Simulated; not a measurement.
# BeTe, PBEsol: a self-consistent calculation at fixed positions

Program: an electronic-structure code (development build), plane waves with its own PAW datasets. The cell matches entry 9008838 of the Crystallography Open Database, at 0.985 times its volume per atom.

## Input

Lengths are in Å, energies in eV and positions fractional. Keys for the starting density, mixing and convergence are left out.

```yaml
crystal:
  lattice:
    - [0.0, 2.756096, 2.756096]
    - [2.756096, 0.0, 2.756096]
    - [2.756096, 2.756096, 0.0]
  atoms:
    - { symbol: Be, position: [0.0, 0.0, 0.0] }
    - { symbol: Te, position: [0.25, 0.25, 0.25] }
kpoints:
  mp_grid: { grid: [6, 6, 6], shift: [0.0, 0.0, 0.0] }
magnetization:
  spin_polarized: false
scf:
  occupations: { method: fermi_dirac }
  lower_state_search: "off"
hamiltonian:
  pseudopotentials: { kind: paw }
  xc: pbesol
basis:
  ecutwfc: 420
```

## Result

- Free energy: -6992.5371 eV per cell, -3496.2685 eV per atom (its zero depends on the PAW datasets)
- Energy extrapolated to zero smearing: -6992.5371 eV per cell
- Valence electrons: 18
- k-points at the start of the run: 16
- Spin: not polarised

Electrons near each atom are the smooth valence density's integral over a sphere (radii in Å: Be 1.31, Te 1.40). The spheres may overlap, only waves up to 11 Å⁻¹ are summed, and the values aren't ionic charges.

| Atom | Electrons |
|---|---|
| Be 1 | 2.08 |
| Te 2 | 14.34 |

Long-wave Fourier components of the smooth valence density, as its integral over the cell times exp(-iG·r), in electrons:

| h k l | d, Å | Re | Im |
|---|---|---|---|
| 0 0 1 | 3.183 | 0.67 | -9.90 |
| 0 1 0 | 3.183 | 0.67 | -9.90 |
| 1 0 0 | 3.183 | 0.67 | -9.90 |
| 1 1 1 | 3.183 | 0.67 | 9.90 |
| 0 1 1 | 2.756 | -8.28 | 0.00 |
| 1 0 1 | 2.756 | -8.28 | 0.00 |
| 1 1 0 | 2.756 | -8.28 | 0.00 |
| 0 1 -1 | 1.949 | 5.78 | 0.00 |
| 1 0 -1 | 1.949 | 5.78 | 0.00 |
| 1 1 2 | 1.949 | 5.78 | 0.00 |
| 1 2 1 | 1.949 | 5.78 | 0.00 |
| 1 -1 0 | 1.949 | 5.78 | 0.00 |
| 2 1 1 | 1.949 | 5.78 | 0.00 |
| 0 1 2 | 1.662 | -0.10 | 4.49 |

This state isn't known to be the ground state.
